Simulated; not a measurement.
# Ru2C2, PBE with spin-orbit coupling: a self-consistent calculation at fixed positions

Program: an electronic-structure code (development build), plane waves with its own PAW datasets. The cell is a known structure type with other elements put in, at an estimated volume. It was generated, and needn't be a real material.

## Input

Lengths are in Å, energies in eV and positions fractional. Keys for the starting density, mixing and convergence are left out.

```yaml
crystal:
  lattice:
    - [2.074489, 2.074489, 4.14897799]
    - [4.14897799, 2.074489, 2.074489]
    - [2.074489, 4.14897799, 2.074489]
  atoms:
    - { symbol: Ru, position: [0.0, 0.0, 0.0], spin: 2, spin_axis: [0.40825, 0.8165, 0.40825] }
    - { symbol: Ru, position: [0.5, 0.5, 0.5], spin: 2, spin_axis: [0.40825, 0.8165, 0.40825] }
    - { symbol: C, position: [0.25, 0.25, 0.25] }
    - { symbol: C, position: [0.75, 0.75, 0.75] }
kpoints:
  mp_grid: { grid: [7, 7, 7], shift: [0.5, 0.5, 0.5] }
magnetization:
  noncollinear: true
  spin_orbit: true
scf:
  occupations: { method: fermi_dirac, width: 0.0399 }
hamiltonian:
  pseudopotentials: { kind: paw_fr }
  xc: pbe
basis:
  ecutwfc: 420
```

## Result

- Free energy: -12258.3148 eV per cell, -3064.5787 eV per atom (its zero depends on the PAW datasets)
- Energy extrapolated to zero smearing: -12258.3110 eV per cell
- Valence electrons: 40
- k-points at the start of the run: 100
- Spin: spinor wavefunctions, with every site's spin moment under 0.01 μB

Electrons near each atom are the smooth valence density's integral over a sphere (radii in Å: Ru 1.40, C 1.06). The spheres may overlap, only waves up to 11 Å⁻¹ are summed, and the values aren't ionic charges.

| Atom | Electrons |
|---|---|
| Ru 1 | 16.04 |
| Ru 2 | 16.04 |
| C 3 | 4.16 |
| C 4 | 4.16 |

Long-wave Fourier components of the smooth valence density, as its integral over the cell times exp(-iG·r), in electrons:

| h k l | d, Å | Re | Im |
|---|---|---|---|
| 2 2 2 | 2.395 | 11.7 | 0.00 |
| 0 1 1 | 2.395 | 11.7 | 0.00 |
| 1 1 0 | 2.395 | 11.7 | 0.00 |
| 1 0 1 | 2.395 | 11.7 | 0.00 |
| 1 2 1 | 2.075 | 14.9 | 0.00 |
| 2 1 1 | 2.075 | 14.9 | 0.00 |
| 1 1 2 | 2.075 | 14.9 | 0.00 |
| 2 3 3 | 1.467 | 6.66 | 0.00 |
| 3 3 2 | 1.467 | 6.66 | 0.00 |
| 3 2 3 | 1.467 | 6.66 | 0.00 |
| 0 1 -1 | 1.467 | 6.66 | 0.00 |
| 1 0 -1 | 1.467 | 6.66 | 0.00 |
| 1 -1 0 | 1.467 | 6.66 | 0.00 |
| 4 3 3 | 1.251 | 3.03 | 0.00 |

This state isn't known to be the ground state.
